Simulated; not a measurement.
# MnV2O6, PBE +U: a self-consistent calculation at fixed positions

Program: an electronic-structure code (development build), plane waves with its own PAW datasets. The cell matches entry 2002874 of the Crystallography Open Database, at 1.024 times its volume per atom.

## Input

Lengths are in Å, energies in eV and positions fractional. Keys for the starting density, mixing and convergence are left out.

```yaml
crystal:
  lattice:
    - [4.68104445, 1.78140727, 0.0]
    - [4.68104445, -1.78140727, 0.0]
    - [2.62383401, 0.0, -6.29096293]
  atoms:
    - { symbol: Mn, position: [0.0, 0.0, 0.0] }
    - { symbol: V, position: [0.8094, 0.8094, 0.6476] }
    - { symbol: V, position: [0.1906, 0.1906, 0.3524] }
    - { symbol: O, position: [0.657, 0.657, 0.8841] }
    - { symbol: O, position: [0.343, 0.343, 0.1159] }
    - { symbol: O, position: [0.9656, 0.9656, 0.7116] }
    - { symbol: O, position: [0.0344, 0.0344, 0.2884] }
    - { symbol: O, position: [0.6939, 0.6939, 0.436] }
    - { symbol: O, position: [0.3061, 0.3061, 0.564] }
kpoints:
  mp_grid: { grid: [6, 6, 3], shift: [0.0, 0.0, 0.0] }
magnetization:
  spin_polarized: true
scf:
  occupations: { method: fermi_dirac }
hamiltonian:
  pseudopotentials: { kind: paw }
  xc: pbe
  hubbard:
    projectors: all-electron-ortho-atomic
    sites:
      - { species: Mn, l: d, u_eff: 6.66 }
      - { species: V, l: d, u_eff: 2.65 }
basis:
  ecutwfc: 420
```

## Result

- Free energy: -13125.9936 eV per cell, -1458.4437 eV per atom (its zero depends on the PAW datasets)
- Energy extrapolated to zero smearing: -13125.9936 eV per cell
- Valence electrons: 77
- k-points at the start of the run: 34
- Spin: collinear
- Total spin moment of the cell: about 5.0 μB

Electrons near each atom are the smooth valence density's integral over a sphere (radii in Å: Mn 1.40, V 1.40, O 0.95). The spheres may overlap, only waves up to 11 Å⁻¹ are summed, and the values aren't ionic charges. The spin moments are the program's own, from other spheres that don't overlap.

| Atom | Electrons | Spin moment, μB |
|---|---|---|
| Mn 1 | 13.94 | 4.21 |
| V 2 | 14.18 | 0.09 |
| V 3 | 14.18 | 0.09 |
| O 4 | 5.72 | -0.02 |
| O 5 | 5.72 | -0.02 |
| O 6 | 5.72 | -0.02 |
| O 7 | 5.72 | -0.02 |
| O 8 | 5.77 | -0.01 |
| O 9 | 5.77 | -0.01 |

Long-wave Fourier components of the smooth valence density, as its integral over the cell times exp(-iG·r), in electrons:

| h k l | d, Å | Re | Im |
|---|---|---|---|
| 0 0 1 | 6.291 | -4.85 | 0.00 |
| 1 1 1 | 4.449 | 11.6 | 0.00 |
| 1 1 0 | 4.320 | -5.08 | 0.00 |
| 0 1 0 | 3.294 | 17.7 | 0.00 |
| 1 0 0 | 3.294 | 17.7 | 0.00 |
| 1 1 2 | 3.195 | 26.9 | 0.00 |
| 0 0 2 | 3.146 | 5.01 | 0.00 |
| 0 1 1 | 3.112 | -12.2 | 0.00 |
| 1 0 1 | 3.112 | -12.2 | 0.00 |
| 1 1 -1 | 3.055 | 28.7 | 0.00 |
| 0 1 -1 | 2.756 | 18.5 | 0.00 |
| 1 0 -1 | 2.756 | 18.5 | 0.00 |
| 0 1 2 | 2.462 | 0.28 | 0.00 |
| 1 0 2 | 2.462 | 0.28 | 0.00 |

This state isn't known to be the ground state.
